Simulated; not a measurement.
# Cu6Sn2, PBE with spin-orbit coupling: a self-consistent calculation at fixed positions

Program: an electronic-structure code (development build), plane waves with its own PAW datasets. The cell matches entry 1524122 of the Crystallography Open Database, at 1.023 times its volume per atom.

## Input

Lengths are in Å, energies in eV and positions fractional. Keys for the starting density, mixing and convergence are left out.

```yaml
crystal:
  lattice:
    - [5.531637, 0.0, 0.0]
    - [0.0, 4.352763, 0.0]
    - [0.0, 0.0, 4.775949]
  atoms:
    - { symbol: Cu, position: [0.0, 0.5, 0.667], spin: 1, spin_axis: [0.0, 0.0, 1.0] }
    - { symbol: Cu, position: [0.5, 0.0, 0.333], spin: 1, spin_axis: [0.0, 0.0, 1.0] }
    - { symbol: Sn, position: [0.0, 0.0, 0.333] }
    - { symbol: Sn, position: [0.5, 0.5, 0.667] }
    - { symbol: Cu, position: [0.25, 0.0, 0.833], spin: 1, spin_axis: [0.0, 0.0, 1.0] }
    - { symbol: Cu, position: [0.75, 0.0, 0.833], spin: 1, spin_axis: [0.0, 0.0, 1.0] }
    - { symbol: Cu, position: [0.75, 0.5, 0.167], spin: 1, spin_axis: [0.0, 0.0, 1.0] }
    - { symbol: Cu, position: [0.25, 0.5, 0.167], spin: 1, spin_axis: [0.0, 0.0, 1.0] }
kpoints:
  mp_grid: { grid: [3, 4, 4], shift: [0.0, 0.5, 0.0] }
magnetization:
  noncollinear: true
  spin_orbit: true
scf:
  occupations: { method: methfessel_paxton, width: 0.2364 }
hamiltonian:
  pseudopotentials: { kind: paw_fr }
  xc: pbe
basis:
  ecutwfc: 420
```

## Result

- Free energy: -51805.7194 eV per cell, -6475.7149 eV per atom (its zero depends on the PAW datasets)
- Energy extrapolated to zero smearing: -51805.7212 eV per cell
- Valence electrons: 142
- k-points at the start of the run: 12
- Spin: spinor wavefunctions, with every site's spin moment under 0.01 μB

Electrons near each atom are the smooth valence density's integral over a sphere (radii in Å: Cu 1.40, Sn 1.40). The spheres may overlap, only waves up to 11 Å⁻¹ are summed, and the values aren't ionic charges.

| Atom | Electrons |
|---|---|
| Cu 1 | 18.62 |
| Cu 2 | 18.62 |
| Sn 3 | 12.44 |
| Sn 4 | 12.44 |
| Cu 5 | 18.61 |
| Cu 6 | 18.61 |
| Cu 7 | 18.61 |
| Cu 8 | 18.61 |

Long-wave Fourier components of the smooth valence density, as its integral over the cell times exp(-iG·r), in electrons:

| h k l | d, Å | Re | Im |
|---|---|---|---|
| 0 0 1 | 4.776 | 5.97 | 0.00 |
| 1 0 1 | 3.615 | 0.00 | 10.9 |
| 1 0 -1 | 3.615 | 0.00 | -10.9 |
| 1 1 0 | 3.421 | -12.7 | 0.00 |
| 1 -1 0 | 3.421 | -12.7 | 0.00 |
| 0 1 1 | 3.217 | 0.00 | 11.1 |
| 0 1 -1 | 3.217 | 0.00 | -11.1 |
| 1 1 1 | 2.781 | 6.42 | 0.00 |
| 1 1 -1 | 2.781 | 6.42 | 0.00 |
| 1 -1 1 | 2.781 | 6.42 | 0.00 |
| 1 -1 -1 | 2.781 | 6.42 | 0.00 |
| 2 0 0 | 2.766 | -12.8 | 0.00 |
| 2 0 1 | 2.393 | -45.0 | 0.00 |
| 2 0 -1 | 2.393 | -45.0 | 0.00 |

This state isn't known to be the ground state.
